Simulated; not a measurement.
# INaCl2, PBEsol: a self-consistent calculation at fixed positions

Program: an electronic-structure code (development build), plane waves with its own PAW datasets. The cell is a known structure type with other elements put in, then strained and with its atoms displaced. It was generated, and needn't be a real material.

## Input

Lengths are in Å, energies in eV and positions fractional. Keys for the starting density, mixing and convergence are left out.

```yaml
crystal:
  lattice:
    - [5.123241, 0.009113, -0.047867]
    - [1.704439, 4.784851, -0.076748]
    - [1.65423, 1.133216, 4.50793]
  atoms:
    - { symbol: I, position: [0.469891, 0.515004, 0.51982] }
    - { symbol: Na, position: [0.020237, 0.987499, 0.006881] }
    - { symbol: Cl, position: [0.278441, 0.286675, 0.292902] }
    - { symbol: Cl, position: [0.693836, 0.707854, 0.73536] }
kpoints:
  mp_grid: { grid: [4, 4, 4], shift: [0.5, 0.0, 0.0] }
magnetization:
  spin_polarized: false
scf:
  occupations: { method: fermi_dirac }
  lower_state_search: "off"
hamiltonian:
  pseudopotentials: { kind: paw }
  xc: pbesol
basis:
  ecutwfc: 420
```

## Result

- Free energy: -11032.7284 eV per cell, -2758.1821 eV per atom (its zero depends on the PAW datasets)
- Energy extrapolated to zero smearing: -11032.7284 eV per cell
- Valence electrons: 40
- k-points at the start of the run: 32
- Spin: not polarised

Electrons near each atom are the smooth valence density's integral over a sphere (radii in Å: I 1.40, Na 1.40, Cl 1.28). The spheres may overlap, only waves up to 11 Å⁻¹ are summed, and the values aren't ionic charges.

| Atom | Electrons |
|---|---|
| I 1 | 15.15 |
| Na 2 | 8.06 |
| Cl 3 | 6.23 |
| Cl 4 | 6.24 |

Long-wave Fourier components of the smooth valence density, as its integral over the cell times exp(-iG·r), in electrons:

| h k l | d, Å | Re | Im |
|---|---|---|---|
| 1 0 0 | 4.673 | -8.40 | -3.73 |
| 0 1 0 | 4.654 | -8.34 | 1.78 |
| 0 0 1 | 4.537 | -7.45 | 1.47 |
| 1 1 0 | 3.837 | 11.1 | -0.06 |
| 1 0 1 | 3.752 | 10.7 | -0.44 |
| 1 1 1 | 3.742 | 0.84 | -0.21 |
| 0 1 1 | 3.702 | 10.4 | -1.70 |
| 1 -1 0 | 2.936 | 22.4 | 1.85 |
| 0 1 -1 | 2.929 | 22.8 | 1.79 |
| 1 0 -1 | 2.915 | 22.2 | 3.59 |
| 2 1 1 | 2.489 | 17.4 | 0.36 |
| 1 1 -1 | 2.487 | -3.58 | -2.16 |
| 1 -1 1 | 2.477 | -3.24 | -2.79 |
| 1 2 1 | 2.469 | 17.5 | -1.04 |

This state isn't known to be the ground state.
